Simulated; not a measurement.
# Br6Au2Rb2, r2SCAN: a self-consistent calculation at fixed positions

Program: an electronic-structure code (development build), plane waves with its own PAW datasets. The cell is strained, with displaced atoms. It was generated, and needn't be a real material.

## Input

Lengths are in Å, energies in eV and positions fractional. Keys for the starting density, mixing and convergence are left out.

```yaml
crystal:
  lattice:
    - [0.010439, 7.009227, 0.01957]
    - [3.090837, -3.485195, 5.324908]
    - [5.222687, 3.497474, -5.316635]
  atoms:
    - { symbol: Br, position: [0.298053, 0.21231, 0.621104] }
    - { symbol: Br, position: [0.701764, 0.779207, 0.366919] }
    - { symbol: Au, position: [0.00766, 0.009342, 0.995239] }
    - { symbol: Rb, position: [0.764948, 0.280079, 0.748558] }
    - { symbol: Rb, position: [0.243246, 0.731144, 0.259631] }
    - { symbol: Au, position: [0.498592, 0.494788, 0.498929] }
    - { symbol: Br, position: [0.290865, 0.259403, 0.167677] }
    - { symbol: Br, position: [0.189524, 0.75395, 0.844144] }
    - { symbol: Br, position: [0.713552, 0.745403, 0.835405] }
    - { symbol: Br, position: [0.796167, 0.242971, 0.168722] }
kpoints:
  mp_grid: { grid: [3, 3, 3], shift: [0.0, 0.0, 0.0] }
magnetization:
  spin_polarized: false
scf:
  occupations: { method: fermi_dirac }
  lower_state_search: "off"
hamiltonian:
  pseudopotentials: { kind: paw }
  xc: r2scan
basis:
  ecutwfc: 500
```

## Result

- Free energy: -49648.6739 eV per cell, -4964.8674 eV per atom (its zero depends on the PAW datasets)
- Energy extrapolated to zero smearing: -49648.6731 eV per cell
- Valence electrons: 98
- k-points at the start of the run: 14
- Spin: not polarised

Electrons near each atom are the smooth valence density's integral over a sphere (radii in Å: Br 1.40, Au 1.40, Rb 1.40). The spheres may overlap, only waves up to 11 Å⁻¹ are summed, and the values aren't ionic charges.

| Atom | Electrons |
|---|---|
| Br 1 | 6.46 |
| Br 2 | 6.36 |
| Au 3 | 18.08 |
| Rb 4 | 7.46 |
| Rb 5 | 7.46 |
| Au 6 | 18.26 |
| Br 7 | 6.15 |
| Br 8 | 6.22 |
| Br 9 | 6.14 |
| Br 10 | 6.20 |

Long-wave Fourier components of the smooth valence density, as its integral over the cell times exp(-iG·r), in electrons:

| h k l | d, Å | Re | Im |
|---|---|---|---|
| 0 0 1 | 7.186 | 3.35 | -0.23 |
| 0 1 0 | 5.945 | 0.01 | -1.34 |
| 1 0 0 | 5.872 | -1.55 | -0.75 |
| 1 -1 1 | 5.842 | 0.25 | 0.85 |
| 0 1 -1 | 5.332 | 27.9 | -0.36 |
| 1 0 1 | 5.326 | 28.4 | 1.29 |
| 1 -1 0 | 5.305 | 28.5 | -0.91 |
| 0 1 1 | 4.078 | 29.7 | 0.20 |
| 1 0 -1 | 4.033 | 36.3 | -1.40 |
| 1 -1 2 | 4.023 | 35.8 | -0.03 |
| 0 0 2 | 3.593 | 9.27 | 1.81 |
| 1 1 0 | 3.556 | 28.5 | -1.08 |
| 1 -2 1 | 3.537 | 27.9 | 1.10 |
| 1 0 2 | 3.530 | -7.43 | -0.66 |

This state isn't known to be the ground state.
